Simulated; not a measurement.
# V2Mg2O6, PBE +U: a self-consistent calculation at fixed positions

Program: an electronic-structure code (development build), plane waves with its own PAW datasets. The cell matches entry 1527260 of the Crystallography Open Database, at 1.043 times its volume per atom.

## Input

Lengths are in Å, energies in eV and positions fractional. Keys for the starting density, mixing and convergence are left out.

```yaml
crystal:
  lattice:
    - [2.68299705, 5.07999707, 0.0]
    - [2.68299705, -5.07999707, 0.0]
    - [0.0, 0.0, -5.31325706]
  atoms:
    - { symbol: V, position: [0.3263, 0.6737, 0.0] }
    - { symbol: V, position: [0.6737, 0.3263, 0.0] }
    - { symbol: Mg, position: [0.1887, 0.8113, 0.5] }
    - { symbol: Mg, position: [0.8113, 0.1887, 0.5] }
    - { symbol: O, position: [0.5, 0.0, 0.752] }
    - { symbol: O, position: [0.0, 0.5, 0.248] }
    - { symbol: O, position: [0.5, 0.0, 0.248] }
    - { symbol: O, position: [0.0, 0.5, 0.752] }
    - { symbol: O, position: [0.0, 0.0, 0.5] }
    - { symbol: O, position: [0.5, 0.5, 0.0] }
kpoints:
  mp_grid: { grid: [4, 4, 4], shift: [0.5, 0.5, 0.5] }
magnetization:
  spin_polarized: true
scf:
  occupations: { method: fermi_dirac, width: 0.0709 }
hamiltonian:
  pseudopotentials: { kind: paw }
  xc: pbe
  hubbard:
    projectors: all-electron-ortho-atomic
    sites: [{ species: V, l: d, u_eff: 1.81 }]
basis:
  ecutwfc: 420
```

## Result

- Free energy: -13081.0242 eV per cell, -1308.1024 eV per atom (its zero depends on the PAW datasets)
- Energy extrapolated to zero smearing: -13080.9794 eV per cell
- Valence electrons: 82
- k-points at the start of the run: 12
- Spin: collinear
- Total spin moment of the cell: about 2.0 μB

Electrons near each atom are the smooth valence density's integral over a sphere (radii in Å: V 1.40, Mg 1.40, O 0.95). The spheres may overlap, only waves up to 11 Å⁻¹ are summed, and the values aren't ionic charges. The spin moments are the program's own, from other spheres that don't overlap.

| Atom | Electrons | Spin moment, μB |
|---|---|---|
| V 1 | 12.82 | 1.00 |
| V 2 | 12.82 | 1.00 |
| Mg 3 | 10.07 | 0.00 |
| Mg 4 | 10.07 | 0.00 |
| O 5 | 5.73 | -0.04 |
| O 6 | 5.73 | -0.04 |
| O 7 | 5.73 | -0.04 |
| O 8 | 5.73 | -0.04 |
| O 9 | 5.55 | -0.43 |
| O 10 | 5.76 | -0.12 |

Long-wave Fourier components of the smooth valence density, as the integral over the cell of the density times exp(-iG·r), in electrons:

| h k l | d, Å | Re | Im |
|---|---|---|---|
| 0 0 1 | 5.313 | 4.40 | 0.00 |
| 1 -1 0 | 5.080 | -35.3 | 0.00 |
| 0 1 0 | 4.745 | -3.08 | 0.00 |
| 1 0 0 | 4.745 | -3.08 | 0.00 |
| 1 -1 1 | 3.672 | -0.03 | 0.00 |
| 1 -1 -1 | 3.672 | -0.03 | 0.00 |
| 0 1 1 | 3.539 | -24.0 | 0.00 |
| 0 1 -1 | 3.539 | -24.0 | 0.00 |
| 1 0 1 | 3.539 | -24.0 | 0.00 |
| 1 0 -1 | 3.539 | -24.0 | 0.00 |
| 1 -2 0 | 2.864 | 2.97 | 0.00 |
| 2 -1 0 | 2.864 | 2.97 | 0.00 |
| 1 1 0 | 2.683 | 19.9 | 0.00 |
| 0 0 2 | 2.657 | 20.0 | 0.00 |

This state isn't known to be the ground state.
